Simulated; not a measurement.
# K4N3C2S2, PBE: a self-consistent calculation at fixed positions

Program: an electronic-structure code (development build), plane waves with its own PAW datasets. The system is an isolated atom, molecule or cluster in a periodic box.

## Input

Lengths are in Å, energies in eV and positions fractional. Keys for the starting density, mixing and convergence are left out.

```yaml
crystal:
  lattice:
    - [16.91021, 0.0, 0.0]
    - [0.0, 16.91021, 0.0]
    - [0.0, 0.0, 16.91021]
  atoms:
    - { symbol: K, position: [0.450406634, 0.393098293, 0.368996048] }
    - { symbol: "N", position: [0.5, 0.5, 0.5] }
    - { symbol: C, position: [0.453036585, 0.5, 0.544915641] }
    - { symbol: S, position: [0.385409268, 0.5, 0.614160587] }
    - { symbol: K, position: [0.450406634, 0.606901707, 0.368996048] }
    - { symbol: K, position: [0.609706537, 0.393098293, 0.556144551] }
    - { symbol: "N", position: [0.560113171, 0.5, 0.312851497] }
    - { symbol: C, position: [0.607076586, 0.5, 0.357767138] }
    - { symbol: S, position: [0.674703903, 0.5, 0.427012084] }
    - { symbol: "N", position: [0.560113171, 0.5, 0.687148503] }
    - { symbol: K, position: [0.609706537, 0.606901707, 0.556144551] }
kpoints:
  mp_grid: { grid: [1, 1, 1], shift: [0.0, 0.0, 0.0] }
magnetization:
  spin_polarized: false
scf:
  occupations: { method: fermi_dirac }
  lower_state_search: "off"
hamiltonian:
  pseudopotentials: { kind: paw }
  xc: pbe
basis:
  ecutwfc: 420
```

## Result

- Free energy: -9603.5182 eV per cell, -873.0471 eV per atom (its zero depends on the PAW datasets)
- Energy extrapolated to zero smearing: -9603.2968 eV per cell
- Valence electrons: 71
- k-points at the start of the run: 1
- Spin: not polarised

Electrons near each atom are the smooth valence density's integral over a sphere (radii in Å: K 1.40, N 1.02, C 1.06, S 1.32). The spheres may overlap, only waves up to 11 Å⁻¹ are summed, and the values aren't ionic charges.

| Atom | Electrons |
|---|---|
| K 1 | 7.80 |
| N 2 | 5.56 |
| C 3 | 5.16 |
| S 4 | 5.60 |
| K 5 | 7.80 |
| K 6 | 7.83 |
| N 7 | 5.51 |
| C 8 | 5.17 |
| S 9 | 5.69 |
| N 10 | 4.23 |
| K 11 | 7.83 |

Long-wave Fourier components of the smooth valence density, as its integral over the cell times exp(-iG·r), in electrons:

| h k l | d, Å | Re | Im |
|---|---|---|---|
| 0 0 1 | 16.910 | -52.7 | -7.00 |
| 0 1 0 | 16.910 | -62.2 | 0.00 |
| 1 0 0 | 16.910 | -58.2 | 12.1 |
| 0 1 1 | 11.957 | 45.9 | 5.47 |
| 0 1 -1 | 11.957 | 45.9 | -5.47 |
| 1 0 1 | 11.957 | 42.2 | -3.51 |
| 1 0 -1 | 11.957 | 42.9 | -16.5 |
| 1 1 0 | 11.957 | 50.9 | -10.7 |
| 1 -1 0 | 11.957 | 50.9 | -10.7 |
| 1 1 1 | 9.763 | -38.1 | 3.61 |
| 1 1 -1 | 9.763 | -35.8 | 13.3 |
| 1 -1 1 | 9.763 | -38.1 | 3.61 |
| 1 -1 -1 | 9.763 | -35.8 | 13.3 |
| 0 0 2 | 8.455 | 15.1 | 6.04 |

This state isn't known to be the ground state.
